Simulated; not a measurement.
# Sn3Ag3Lu3, r2SCAN: a self-consistent calculation at fixed positions

Program: an electronic-structure code (development build), plane waves with its own PAW datasets. The cell is a known structure type with other elements put in, at an estimated volume, with no exact symmetry. It was generated, and needn't be a real material.

## Input

Lengths are in Å, energies in eV and positions fractional. Keys for the starting density, mixing and convergence are left out.

```yaml
crystal:
  lattice:
    - [3.7042258, 6.47869317, -0.04666768]
    - [-3.65511008, 6.45033607, 0.07429389]
    - [-0.07142963, 0.00941919, 4.32750006]
  atoms:
    - { symbol: Sn, position: [0.00657, 0.00069, 0.002512] }
    - { symbol: Ag, position: [0.248886, 0.757894, 0.497829] }
    - { symbol: Ag, position: [0.75643, 0.998884, 0.50335] }
    - { symbol: Ag, position: [0.007686, 0.251126, 0.506766] }
    - { symbol: Lu, position: [0.578105, 0.422243, 0.007739] }
    - { symbol: Lu, position: [0.41972, 0.003046, 0.005826] }
    - { symbol: Lu, position: [0.002521, 0.581759, 0.002316] }
    - { symbol: Sn, position: [0.333184, 0.334431, 0.505035] }
    - { symbol: Sn, position: [0.666759, 0.671538, 0.498923] }
kpoints:
  mp_grid: { grid: [3, 3, 4], shift: [0.0, 0.0, 0.5] }
magnetization:
  spin_polarized: false
scf:
  occupations: { method: fermi_dirac }
  lower_state_search: "off"
hamiltonian:
  pseudopotentials: { kind: paw }
  xc: r2scan
basis:
  ecutwfc: 500
```

## Result

- Free energy: -85163.6266 eV per cell, -9462.6252 eV per atom (its zero depends on the PAW datasets)
- Energy extrapolated to zero smearing: -85163.6047 eV per cell
- Valence electrons: 174
- k-points at the start of the run: 18
- Spin: not polarised

Electrons near each atom are the smooth valence density's integral over a sphere (radii in Å: Sn 1.40, Ag 1.40, Lu 1.40). The spheres may overlap, only waves up to 11 Å⁻¹ are summed, and the values aren't ionic charges.

| Atom | Electrons |
|---|---|
| Sn 1 | 12.44 |
| Ag 2 | 18.14 |
| Ag 3 | 18.12 |
| Ag 4 | 18.14 |
| Lu 5 | 22.75 |
| Lu 6 | 22.78 |
| Lu 7 | 22.77 |
| Sn 8 | 12.52 |
| Sn 9 | 12.50 |

Long-wave Fourier components of the smooth valence density, as the integral over the cell of the density times exp(-iG·r), in electrons:

| h k l | d, Å | Re | Im |
|---|---|---|---|
| 1 1 0 | 6.464 | -0.32 | -0.22 |
| 1 0 0 | 6.415 | 0.94 | -1.98 |
| 0 1 0 | 6.372 | 1.21 | 0.34 |
| 0 0 1 | 4.326 | 3.98 | -1.16 |
| 2 1 0 | 3.731 | -10.1 | 6.00 |
| 1 2 0 | 3.706 | -8.02 | -5.51 |
| 1 -1 0 | 3.678 | -6.80 | -6.47 |
| 1 0 -1 | 3.631 | -10.1 | -1.73 |
| 0 1 1 | 3.631 | -9.45 | 0.12 |
| 1 1 1 | 3.603 | -9.06 | 0.11 |
| 1 1 -1 | 3.588 | -8.63 | 1.21 |
| 1 0 1 | 3.543 | -10.2 | 1.25 |
| 0 1 -1 | 3.529 | -11.0 | -0.62 |
| 2 2 0 | 3.232 | 23.6 | -0.15 |

This state isn't known to be the ground state.
